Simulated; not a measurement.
# Ni2Se2, PBE: a self-consistent calculation at fixed positions

Program: an electronic-structure code (development build), plane waves with its own PAW datasets. The cell is a crystal's, with a point defect. It was generated, and needn't be a real material.

## Input

Lengths are in Å, energies in eV and positions fractional. Keys for the starting density, mixing and convergence are left out.

```yaml
crystal:
  lattice:
    - [0.019498, 3.90294, 0.043229]
    - [3.821926, 0.019498, -0.044938]
    - [1.99865, 1.886245, -6.730423]
  atoms:
    - { symbol: Ni, position: [0.716261, 0.26353, 0.504858] }
    - { symbol: Ni, position: [0.217066, 0.717117, 0.511518] }
    - { symbol: Se, position: [0.34213, 0.35259, 0.2973] }
    - { symbol: Se, position: [0.605351, 0.643453, 0.70359] }
kpoints:
  mp_grid: { grid: [5, 5, 3], shift: [0.5, 0.0, 0.0] }
magnetization:
  spin_polarized: false
scf:
  occupations: { method: fermi_dirac }
  lower_state_search: "off"
hamiltonian:
  pseudopotentials: { kind: paw }
  xc: pbe
basis:
  ecutwfc: 420
```

## Result

- Free energy: -22618.4259 eV per cell, -5654.6065 eV per atom (its zero depends on the PAW datasets)
- Energy extrapolated to zero smearing: -22618.3360 eV per cell
- Valence electrons: 68
- k-points at the start of the run: 38
- Spin: not polarised

Electrons near each atom are the smooth valence density's integral over a sphere (radii in Å: Ni 1.38, Se 1.40). The spheres may overlap, only waves up to 11 Å⁻¹ are summed, and the values aren't ionic charges.

| Atom | Electrons |
|---|---|
| Ni 1 | 17.81 |
| Ni 2 | 17.81 |
| Se 3 | 15.05 |
| Se 4 | 15.15 |

Long-wave Fourier components of the smooth valence density, as its integral over the cell times exp(-iG·r), in electrons:

| h k l | d, Å | Re | Im |
|---|---|---|---|
| 0 0 1 | 6.727 | -42.1 | 1.75 |
| 1 0 0 | 3.770 | -16.5 | -2.75 |
| 1 0 1 | 3.725 | -11.5 | -1.89 |
| 0 1 1 | 3.699 | -10.4 | -0.10 |
| 0 1 0 | 3.653 | -19.1 | -0.45 |
| 0 0 2 | 3.364 | 9.09 | -2.82 |
| 1 0 -1 | 2.977 | 18.7 | 3.13 |
| 0 1 2 | 2.943 | 17.5 | 0.25 |
| 1 0 2 | 2.912 | 19.2 | 3.14 |
| 0 1 -1 | 2.875 | 24.1 | 0.80 |
| 1 1 1 | 2.744 | -5.19 | -2.07 |
| 1 -1 0 | 2.716 | -5.27 | -0.71 |
| 1 -1 -1 | 2.547 | 20.2 | 4.28 |
| 1 1 2 | 2.542 | 16.6 | 2.78 |

This state isn't known to be the ground state.
